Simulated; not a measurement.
# Cl4Pb2Ag2S2, r2SCAN: a self-consistent calculation at fixed positions

Program: an electronic-structure code (development build), plane waves with its own PAW datasets. The cell is a known structure type with other elements put in, at an estimated volume. It was generated, and needn't be a real material.

## Input

Lengths are in Å, energies in eV and positions fractional. Keys for the starting density, mixing and convergence are left out.

```yaml
crystal:
  lattice:
    - [3.987751, 0.0, 0.0]
    - [1.993875, -6.88492, 0.0]
    - [0.0, 0.0, -8.861222]
  atoms:
    - { symbol: Cl, position: [0.34378, 0.31244, 0.43785] }
    - { symbol: Cl, position: [0.65622, 0.68756, 0.93785] }
    - { symbol: Cl, position: [0.65622, 0.68756, 0.56215] }
    - { symbol: Cl, position: [0.34378, 0.31244, 0.06215] }
    - { symbol: Pb, position: [0.29152, 0.41696, 0.75] }
    - { symbol: Pb, position: [0.70848, 0.58304, 0.25] }
    - { symbol: Ag, position: [0.0, 0.0, 0.5] }
    - { symbol: Ag, position: [0.0, 0.0, 0.0] }
    - { symbol: S, position: [0.91903, 0.16194, 0.75] }
    - { symbol: S, position: [0.08097, 0.83806, 0.25] }
kpoints:
  mp_grid: { grid: [5, 3, 2], shift: [0.5, 0.5, 0.0] }
magnetization:
  spin_polarized: false
scf:
  occupations: { method: fermi_dirac }
  lower_state_search: "off"
hamiltonian:
  pseudopotentials: { kind: paw }
  xc: r2scan
basis:
  ecutwfc: 500
```

## Result

- Free energy: -45202.0208 eV per cell, -4520.2021 eV per atom (its zero depends on the PAW datasets)
- Energy extrapolated to zero smearing: -45201.9098 eV per cell
- Valence electrons: 106
- k-points at the start of the run: 16
- Spin: not polarised

Electrons near each atom are the smooth valence density's integral over a sphere (radii in Å: Cl 1.28, Pb 1.40, Ag 1.40, S 1.32). The spheres may overlap, only waves up to 11 Å⁻¹ are summed, and the values aren't ionic charges.

| Atom | Electrons |
|---|---|
| Cl 1 | 6.18 |
| Cl 2 | 6.18 |
| Cl 3 | 6.18 |
| Cl 4 | 6.18 |
| Pb 5 | 11.86 |
| Pb 6 | 11.86 |
| Ag 7 | 17.87 |
| Ag 8 | 17.87 |
| S 9 | 5.34 |
| S 10 | 5.34 |

Long-wave Fourier components of the smooth valence density, as its integral over the cell times exp(-iG·r), in electrons:

| h k l | d, Å | Re | Im |
|---|---|---|---|
| 0 1 0 | 6.885 | 9.79 | 0.00 |
| 0 1 1 | 5.437 | 10.9 | 0.00 |
| 0 1 -1 | 5.437 | -10.9 | 0.00 |
| 0 0 2 | 4.431 | 17.2 | 0.00 |
| 1 1 0 | 3.830 | 20.4 | 0.00 |
| 1 0 0 | 3.830 | 20.4 | 0.00 |
| 0 1 2 | 3.726 | 35.6 | 0.00 |
| 0 1 -2 | 3.726 | 35.6 | 0.00 |
| 1 1 1 | 3.516 | -7.97 | 0.00 |
| 1 1 -1 | 3.516 | 7.97 | 0.00 |
| 1 0 1 | 3.516 | 7.97 | 0.00 |
| 1 0 -1 | 3.516 | -7.97 | 0.00 |
| 0 2 0 | 3.442 | 21.3 | 0.00 |
| 0 2 1 | 3.209 | -4.40 | 0.00 |

This state isn't known to be the ground state.
